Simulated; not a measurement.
# Cd2Ge2Li4S8, r2SCAN: a self-consistent calculation at fixed positions

Program: an electronic-structure code (development build), plane waves with its own PAW datasets. The cell is disordered. It was generated, and needn't be a real material.

## Input

Lengths are in Å, energies in eV and positions fractional. Keys for the starting density, mixing and convergence are left out.

```yaml
crystal:
  lattice:
    - [7.133174, -2.385842, -0.876353]
    - [-0.033048, 7.513261, 0.525778]
    - [-1.124372, -0.52993, 7.097572]
  atoms:
    - { symbol: Cd, position: [0.73516, 0.303039, 0.16297] }
    - { symbol: Cd, position: [0.830406, 0.024535, 0.490827] }
    - { symbol: Ge, position: [0.268341, 0.374935, 0.664296] }
    - { symbol: Ge, position: [0.068709, 0.493144, 0.916918] }
    - { symbol: Li, position: [0.652434, 0.327634, 0.714571] }
    - { symbol: Li, position: [0.116643, 0.619575, 0.393319] }
    - { symbol: Li, position: [0.844812, 0.726329, 0.024693] }
    - { symbol: Li, position: [0.542859, 0.594003, 0.260046] }
    - { symbol: S, position: [0.886209, 0.101308, 0.91215] }
    - { symbol: S, position: [0.127788, 0.166855, 0.268144] }
    - { symbol: S, position: [0.497571, 0.958957, 0.851481] }
    - { symbol: S, position: [0.290805, 0.150967, 0.97442] }
    - { symbol: S, position: [0.104909, 0.84123, 0.713965] }
    - { symbol: S, position: [0.582052, 0.701779, 0.655685] }
    - { symbol: S, position: [0.371415, 0.004684, 0.477356] }
    - { symbol: S, position: [0.316989, 0.831695, 0.130084] }
kpoints:
  mp_grid: { grid: [3, 3, 3], shift: [0.5, 0.5, 0.0] }
magnetization:
  spin_polarized: false
scf:
  occupations: { method: fermi_dirac, width: 0.0116 }
  lower_state_search: "off"
hamiltonian:
  pseudopotentials: { kind: paw }
  xc: r2scan
basis:
  ecutwfc: 500
```

## Result

- Free energy: -33205.7939 eV per cell, -2075.3621 eV per atom (its zero depends on the PAW datasets)
- Energy extrapolated to zero smearing: -33205.7919 eV per cell
- Valence electrons: 128
- k-points at the start of the run: 14
- Spin: not polarised

Electrons near each atom are the smooth valence density's integral over a sphere (radii in Å: Cd 1.40, Ge 1.40, Li 1.40, S 1.32). The spheres may overlap, only waves up to 11 Å⁻¹ are summed, and the values aren't ionic charges.

| Atom | Electrons |
|---|---|
| Cd 1 | 18.57 |
| Cd 2 | 18.48 |
| Ge 3 | 12.45 |
| Ge 4 | 12.46 |
| Li 5 | 2.35 |
| Li 6 | 2.32 |
| Li 7 | 2.31 |
| Li 8 | 2.27 |
| S 9 | 5.08 |
| S 10 | 4.99 |
| S 11 | 4.97 |
| S 12 | 4.98 |
| S 13 | 5.03 |
| S 14 | 5.08 |
| S 15 | 4.95 |
| S 16 | 5.07 |

Long-wave Fourier components of the smooth valence density, as the integral over the cell of the density times exp(-iG·r), in electrons:

| h k l | d, Å | Re | Im |
|---|---|---|---|
| 0 1 0 | 7.091 | 8.42 | -23.1 |
| 0 0 1 | 6.971 | 1.86 | 6.11 |
| 1 0 0 | 6.925 | 11.7 | 4.85 |
| 1 -1 0 | 6.084 | -11.7 | 17.4 |
| 1 0 -1 | 5.684 | -16.2 | -5.12 |
| 0 1 -1 | 5.208 | -9.94 | -0.92 |
| 1 -1 -1 | 4.957 | -13.4 | -29.6 |
| 0 1 1 | 4.764 | -28.0 | -10.5 |
| 1 0 1 | 4.389 | 22.1 | -1.25 |
| 1 1 0 | 4.285 | 7.44 | 9.15 |
| 1 -1 1 | 4.285 | -35.9 | -3.43 |
| 1 1 -1 | 4.050 | 8.37 | 7.80 |
| 1 -2 0 | 3.703 | 7.02 | 2.40 |
| 2 -1 0 | 3.631 | -6.17 | 1.71 |

This state isn't known to be the ground state.
